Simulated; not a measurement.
# F6FeSn, r2SCAN: a self-consistent calculation at fixed positions

Program: an electronic-structure code (development build), plane waves with its own PAW datasets. The cell is disordered. It was generated, and needn't be a real material.

## Input

Lengths are in Å, energies in eV and positions fractional. Keys for the starting density, mixing and convergence are left out.

```yaml
crystal:
  lattice:
    - [5.601554, 0.023675, 0.47485]
    - [-0.850493, 4.427856, -0.265714]
    - [-0.355561, 0.335629, 5.117391]
  atoms:
    - { symbol: F, position: [0.76906, 0.322883, 0.499224] }
    - { symbol: F, position: [0.113506, 0.517431, 0.152066] }
    - { symbol: F, position: [0.378161, 0.260391, 0.483366] }
    - { symbol: F, position: [0.183337, 0.546577, 0.677851] }
    - { symbol: F, position: [0.946231, 0.773005, 0.40782] }
    - { symbol: F, position: [0.392904, 0.823366, 0.326069] }
    - { symbol: Fe, position: [0.994718, 0.996612, 0.892345] }
    - { symbol: Sn, position: [0.551948, 0.393944, 0.979217] }
kpoints:
  mp_grid: { grid: [3, 4, 4], shift: [0.5, 0.0, 0.0] }
magnetization:
  spin_polarized: false
scf:
  occupations: { method: fermi_dirac }
  lower_state_search: "off"
hamiltonian:
  pseudopotentials: { kind: paw }
  xc: r2scan
basis:
  ecutwfc: 500
```

## Result

- Free energy: -15364.6961 eV per cell, -1920.5870 eV per atom (its zero depends on the PAW datasets)
- Energy extrapolated to zero smearing: -15364.5262 eV per cell
- Valence electrons: 72
- k-points at the start of the run: 26
- Spin: not polarised

Electrons near each atom are the smooth valence density's integral over a sphere (radii in Å: F 0.96, Fe 1.40, Sn 1.40). The spheres may overlap, only waves up to 11 Å⁻¹ are summed, and the values aren't ionic charges.

| Atom | Electrons |
|---|---|
| F 1 | 6.50 |
| F 2 | 6.52 |
| F 3 | 6.48 |
| F 4 | 6.51 |
| F 5 | 6.48 |
| F 6 | 6.48 |
| Fe 7 | 14.43 |
| Sn 8 | 11.64 |

Long-wave Fourier components of the smooth valence density, as its integral over the cell times exp(-iG·r), in electrons:

| h k l | d, Å | Re | Im |
|---|---|---|---|
| 1 0 0 | 5.520 | 8.11 | -6.16 |
| 0 0 1 | 5.139 | 0.90 | 0.45 |
| 0 1 0 | 4.435 | -6.68 | -3.59 |
| 1 -1 0 | 3.828 | 4.82 | -8.52 |
| 1 0 1 | 3.798 | 1.94 | 8.26 |
| 1 0 -1 | 3.726 | 5.03 | -5.03 |
| 0 1 1 | 3.394 | 9.16 | 1.65 |
| 0 1 -1 | 3.322 | -4.05 | -5.26 |
| 1 1 0 | 3.177 | 16.1 | 14.2 |
| 1 -1 -1 | 3.078 | 14.8 | -8.98 |
| 1 -1 1 | 3.062 | 12.2 | 12.5 |
| 2 0 0 | 2.760 | 14.2 | 1.76 |
| 1 1 1 | 2.735 | 9.20 | 9.77 |
| 1 1 -1 | 2.670 | 16.1 | -9.76 |

This state isn't known to be the ground state.
